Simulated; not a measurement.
# NiS2, CAM-B3LYP: a self-consistent calculation at fixed positions

Program: an electronic-structure code (development build), plane waves with its own PAW datasets. The cell is a known structure type with other elements put in, at an estimated volume. It was generated, and needn't be a real material.

## Input

Lengths are in Å, energies in eV and positions fractional. Keys for the starting density, mixing and convergence are left out.

```yaml
crystal:
  lattice:
    - [1.749962, 3.031022, 0.0]
    - [-1.749962, 3.031022, 0.0]
    - [0.0, 0.0, 5.640375]
  atoms:
    - { symbol: Ni, position: [0.0, 0.0, 0.0], spin: 2.0 }
    - { symbol: S, position: [0.33333, 0.33334, 0.2492], spin: 0.0 }
    - { symbol: S, position: [0.66667, 0.66666, 0.7508], spin: 0.0 }
kpoints:
  mp_grid: { grid: [6, 6, 3], shift: [0, 0, 0] }
magnetization:
  spin_polarized: true
scf:
  occupations: { method: fermi_dirac }
hamiltonian:
  pseudopotentials: { kind: paw }
  xc: cam_b3lyp
basis:
  ecutwfc: 420
```

## Result

- Free energy: -7659.7431 eV per cell, -2553.2477 eV per atom (its zero depends on the PAW datasets)
- Energy extrapolated to zero smearing: -7659.7420 eV per cell
- Valence electrons: 30
- k-points at the start of the run: 17
- Spin: collinear
- Total spin moment of the cell: about 0.0 μB

Electrons near each atom are the smooth valence density's integral over a sphere (radii in Å: Ni 1.38, S 1.32). The spheres may overlap, only waves up to 11 Å⁻¹ are summed, and the values aren't ionic charges. The spin moments are the program's own, from other spheres that don't overlap.

| Atom | Electrons | Spin moment, μB |
|---|---|---|
| Ni 1 | 17.37 | -1.12 |
| S 2 | 5.09 | 0.42 |
| S 3 | 5.09 | 0.42 |

Long-wave Fourier components of the smooth valence density, as the integral over the cell of the density times exp(-iG·r), in electrons:

| h k l | d, Å | Re | Im |
|---|---|---|---|
| 0 0 1 | 5.640 | 16.4 | 0.00 |
| 1 1 0 | 3.031 | 11.0 | 0.00 |
| 0 1 0 | 3.031 | 11.0 | 0.00 |
| 1 0 0 | 3.031 | 11.0 | 0.00 |
| 0 0 2 | 2.820 | 8.48 | 0.00 |
| 1 1 1 | 2.670 | 16.2 | 0.00 |
| 1 1 -1 | 2.670 | 9.13 | 0.00 |
| 0 1 1 | 2.670 | 9.13 | 0.00 |
| 0 1 -1 | 2.670 | 16.2 | 0.00 |
| 1 0 1 | 2.670 | 9.13 | 0.00 |
| 1 0 -1 | 2.670 | 16.2 | 0.00 |
| 0 1 2 | 2.065 | 11.6 | 0.00 |
| 0 1 -2 | 2.065 | 11.6 | 0.00 |
| 1 0 2 | 2.065 | 11.6 | 0.00 |

A later search on this cell and these settings reached a state 11 meV per atom lower, so the state above isn't the ground state.
